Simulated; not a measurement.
# RhLiO2, PBE0: a self-consistent calculation at fixed positions

Program: an electronic-structure code (development build), plane waves with its own PAW datasets. The cell is strained, with displaced atoms. It was generated, and needn't be a real material.

## Input

Lengths are in Å, energies in eV and positions fractional. Keys for the starting density, mixing and convergence are left out.

```yaml
crystal:
  lattice:
    - [2.966335, 0.013008, -0.011113]
    - [-1.471902, 2.541688, 0.025898]
    - [-1.496953, 0.879967, 4.719143]
  atoms:
    - { symbol: Rh, position: [0.006239, 0.024807, 0.993011], spin: 1.0 }
    - { symbol: Li, position: [0.492387, 0.512159, 0.502468], spin: 0.0 }
    - { symbol: O, position: [0.24759, 0.764235, 0.748112], spin: 0.0 }
    - { symbol: O, position: [0.783795, 0.258254, 0.235697], spin: 0.0 }
kpoints:
  mp_grid: { grid: [4, 4, 2], shift: [0, 0, 0] }
magnetization:
  spin_polarized: true
scf:
  occupations: { method: gaussian, width: 0.0701 }
hamiltonian:
  pseudopotentials: { kind: paw }
  xc: pbe0
basis:
  ecutwfc: 420
```

## Result

The hybrid ran on the mesh above. Its free energy and density were then corrected to a 7×7×4 mesh, by adding the change that a PBE run showed between the two meshes.

- Free energy: -7743.8766 eV per cell, -1935.9692 eV per atom (its zero depends on the PAW datasets)
- Valence electrons: 32
- k-points at the start of the run: 20
- Spin: collinear, with every site's spin moment under 0.01 μB

Electrons near each atom are the smooth valence density's integral over a sphere (radii in Å: Rh 1.40, Li 1.40, O 0.95). The spheres may overlap, only waves up to 11 Å⁻¹ are summed, and the values aren't ionic charges.

| Atom | Electrons |
|---|---|
| Rh 1 | 16.74 |
| Li 2 | 3.50 |
| O 3 | 5.75 |
| O 4 | 5.75 |

Long-wave Fourier components of the smooth valence density, as the integral over the cell of the density times exp(-iG·r), in electrons:

| h k l | d, Å | Re | Im |
|---|---|---|---|
| 0 0 1 | 4.706 | 11.8 | 0.66 |
| 1 0 0 | 2.532 | 8.27 | -0.54 |
| 1 -1 -1 | 2.519 | 5.98 | 0.50 |
| 0 1 0 | 2.500 | 7.32 | -1.26 |
| 1 0 -1 | 2.417 | 2.86 | 0.52 |
| 0 1 1 | 2.409 | 2.67 | -0.97 |
| 1 -1 0 | 2.390 | 2.70 | 1.42 |
| 0 0 2 | 2.353 | 2.73 | -0.06 |
| 1 -1 -2 | 2.083 | 14.8 | -0.36 |
| 1 0 1 | 2.081 | 14.9 | -0.21 |
| 0 1 -1 | 2.050 | 14.5 | -2.22 |
| 0 1 2 | 1.907 | 4.28 | -0.28 |
| 1 0 -2 | 1.901 | 3.70 | -0.70 |
| 1 -1 1 | 1.881 | 5.16 | 0.83 |

This state isn't known to be the ground state.
